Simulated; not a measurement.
# S4Na2Nb2, a composed functional: a self-consistent calculation at fixed positions

Program: an electronic-structure code (development build), plane waves with its own PAW datasets. The cell is a known structure type with other elements put in, at an estimated volume. It was generated, and needn't be a real material.

## Input

Lengths are in Å, energies in eV and positions fractional. Keys for the starting density, mixing and convergence are left out.

```yaml
crystal:
  lattice:
    - [1.56397882, 2.70888672, 0.0]
    - [-1.56397882, 2.70888672, 0.0]
    - [0.0, 0.0, 15.16755867]
  atoms:
    - { symbol: S, position: [0.3333, 0.3334, 0.153] }
    - { symbol: S, position: [0.6666, 0.6667, 0.653] }
    - { symbol: S, position: [0.3333, 0.3334, 0.347] }
    - { symbol: S, position: [0.6667, 0.6667, 0.847] }
    - { symbol: Na, position: [0.0, 0.0, 0.0] }
    - { symbol: Na, position: [0.0, 0.0, 0.5] }
    - { symbol: Nb, position: [0.0, 0.0, 0.25] }
    - { symbol: Nb, position: [0.0, 0.0, 0.75] }
kpoints:
  mp_grid: { grid: [7, 7, 2], shift: [0.0, 0.0, 0.5] }
magnetization:
  spin_polarized: false
scf:
  occupations: { method: fermi_dirac }
  lower_state_search: "off"
hamiltonian:
  pseudopotentials: { kind: paw }
  xc: { exchange: { pbe: 0.6, b88: 0.4 }, correlation: pbe }
basis:
  ecutwfc: 420
```

## Result

- Free energy: -15711.6656 eV per cell, -1963.9582 eV per atom (its zero depends on the PAW datasets)
- Energy extrapolated to zero smearing: -15711.6611 eV per cell
- Valence electrons: 68
- k-points at the start of the run: 28
- Spin: not polarised

Electrons near each atom are the smooth valence density's integral over a sphere (radii in Å: S 1.32, Na 1.40, Nb 1.40). The spheres may overlap, only waves up to 11 Å⁻¹ are summed, and the values aren't ionic charges.

| Atom | Electrons |
|---|---|
| S 1 | 5.80 |
| S 2 | 5.80 |
| S 3 | 5.80 |
| S 4 | 5.80 |
| Na 5 | 8.31 |
| Na 6 | 8.31 |
| Nb 7 | 12.17 |
| Nb 8 | 12.17 |

Long-wave Fourier components of the smooth valence density, as its integral over the cell times exp(-iG·r), in electrons:

| h k l | d, Å | Re | Im |
|---|---|---|---|
| 0 0 2 | 7.584 | -13.8 | 0.00 |
| 0 0 4 | 3.792 | 20.2 | 0.00 |
| 0 1 0 | 2.709 | 20.5 | 0.00 |
| 1 0 0 | 2.709 | 20.5 | 0.00 |
| 1 1 0 | 2.709 | 20.5 | 0.00 |
| 0 1 1 | 2.667 | -6.02 | 0.00 |
| 0 1 -1 | 2.667 | 6.02 | 0.00 |
| 1 1 1 | 2.667 | 6.02 | 0.00 |
| 1 1 -1 | 2.667 | -6.02 | 0.00 |
| 1 0 1 | 2.667 | -6.02 | 0.00 |
| 1 0 -1 | 2.667 | 6.02 | 0.00 |
| 0 1 2 | 2.551 | 2.53 | 0.00 |
| 0 1 -2 | 2.551 | 2.53 | 0.00 |
| 1 1 2 | 2.551 | 2.53 | 0.00 |

This state isn't known to be the ground state.
